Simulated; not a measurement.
# BePt3, PBE: a self-consistent calculation at fixed positions

Program: an electronic-structure code (development build), plane waves with its own PAW datasets. The cell is a known structure type with other elements put in, at an estimated volume. It was generated, and needn't be a real material.

## Input

Lengths are in Å, energies in eV and positions fractional. Keys for the starting density, mixing and convergence are left out.

```yaml
crystal:
  lattice:
    - [3.715455, 0.0, 0.0]
    - [0.0, 3.715455, 0.0]
    - [0.0, 0.0, 3.562241]
  atoms:
    - { symbol: Be, position: [0.0, 0.0, 0.0] }
    - { symbol: Pt, position: [0.5, 0.5, 0.0] }
    - { symbol: Pt, position: [0.0, 0.5, 0.5] }
    - { symbol: Pt, position: [0.5, 0.0, 0.5] }
kpoints:
  mp_grid: { grid: [5, 5, 5], shift: [0.0, 0.0, 0.0] }
magnetization:
  spin_polarized: false
scf:
  occupations: { method: fermi_dirac }
  lower_state_search: "off"
hamiltonian:
  pseudopotentials: { kind: paw }
  xc: pbe
basis:
  ecutwfc: 420
```

## Result

- Free energy: -37661.8516 eV per cell, -9415.4629 eV per atom (its zero depends on the PAW datasets)
- Energy extrapolated to zero smearing: -37661.8026 eV per cell
- Valence electrons: 56
- k-points at the start of the run: 18
- Spin: not polarised

Electrons near each atom are the smooth valence density's integral over a sphere (radii in Å: Be 1.31, Pt 1.40). The spheres may overlap, only waves up to 11 Å⁻¹ are summed, and the values aren't ionic charges.

| Atom | Electrons |
|---|---|
| Be 1 | 2.11 |
| Pt 2 | 17.59 |
| Pt 3 | 17.52 |
| Pt 4 | 17.52 |

Long-wave Fourier components of the smooth valence density, as its integral over the cell times exp(-iG·r), in electrons:

| h k l | d, Å | Re | Im |
|---|---|---|---|
| 0 1 0 | 3.716 | -11.9 | 0.00 |
| 1 0 0 | 3.716 | -11.9 | 0.00 |
| 0 0 1 | 3.562 | -11.6 | 0.00 |
| 1 1 0 | 2.627 | -9.11 | 0.00 |
| 1 -1 0 | 2.627 | -9.11 | 0.00 |
| 0 1 1 | 2.571 | -8.92 | 0.00 |
| 0 1 -1 | 2.571 | -8.92 | 0.00 |
| 1 0 1 | 2.571 | -8.92 | 0.00 |
| 1 0 -1 | 2.571 | -8.92 | 0.00 |
| 1 1 1 | 2.114 | 21.0 | 0.00 |
| 1 1 -1 | 2.114 | 21.0 | 0.00 |
| 1 -1 1 | 2.114 | 21.0 | 0.00 |
| 1 -1 -1 | 2.114 | 21.0 | 0.00 |
| 0 2 0 | 1.858 | 16.6 | 0.00 |

This state isn't known to be the ground state.
